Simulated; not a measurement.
# Ta2P2, r2SCAN: a self-consistent calculation at fixed positions

Program: an electronic-structure code (development build), plane waves with its own PAW datasets. The cell is strained, with displaced atoms. It was generated, and needn't be a real material.

## Input

Lengths are in Å, energies in eV and positions fractional. Keys for the starting density, mixing and convergence are left out.

```yaml
crystal:
  lattice:
    - [0.04052, 3.330526, -0.012623]
    - [3.455116, 0.04052, 0.031874]
    - [1.693307, 1.707111, -5.583666]
  atoms:
    - { symbol: Ta, position: [0.01063, 0.02615, 0.992849] }
    - { symbol: Ta, position: [0.738552, 0.293075, 0.496936] }
    - { symbol: P, position: [0.51118, 0.480697, 0.974831] }
    - { symbol: P, position: [0.258743, 0.712046, 0.500179] }
kpoints:
  mp_grid: { grid: [6, 5, 3], shift: [0.5, 0.5, 0.5] }
magnetization:
  spin_polarized: false
scf:
  occupations: { method: fermi_dirac }
  lower_state_search: "off"
hamiltonian:
  pseudopotentials: { kind: paw }
  xc: r2scan
basis:
  ecutwfc: 500
```

## Result

- Free energy: -21406.7022 eV per cell, -5351.6756 eV per atom (its zero depends on the PAW datasets)
- Energy extrapolated to zero smearing: -21406.6632 eV per cell
- Valence electrons: 36
- k-points at the start of the run: 45
- Spin: not polarised

Electrons near each atom are the smooth valence density's integral over a sphere (radii in Å: Ta 1.40, P 1.39). The spheres may overlap, only waves up to 11 Å⁻¹ are summed, and the values aren't ionic charges.

| Atom | Electrons |
|---|---|
| Ta 1 | 11.50 |
| Ta 2 | 11.60 |
| P 3 | 5.21 |
| P 4 | 5.33 |

Long-wave Fourier components of the smooth valence density, as the integral over the cell of the density times exp(-iG·r), in electrons:

| h k l | d, Å | Re | Im |
|---|---|---|---|
| 0 0 1 | 5.592 | -0.07 | 0.85 |
| 0 1 0 | 3.318 | 2.51 | -6.54 |
| 0 1 1 | 3.283 | 7.61 | 3.47 |
| 1 0 1 | 3.198 | 5.84 | -5.35 |
| 1 0 0 | 3.184 | 4.35 | 4.66 |
| 0 0 2 | 2.796 | 15.1 | 1.25 |
| 0 1 -1 | 2.558 | 5.90 | 2.76 |
| 0 1 2 | 2.510 | 2.54 | -4.86 |
| 1 0 2 | 2.493 | 3.39 | 3.83 |
| 1 0 -1 | 2.474 | 4.30 | -4.29 |
| 1 1 1 | 2.426 | -0.05 | 0.00 |
| 1 -1 0 | 2.369 | 0.31 | -1.02 |
| 1 1 0 | 2.232 | 9.61 | -1.64 |
| 1 1 2 | 2.220 | 9.57 | -0.89 |

This state isn't known to be the ground state.
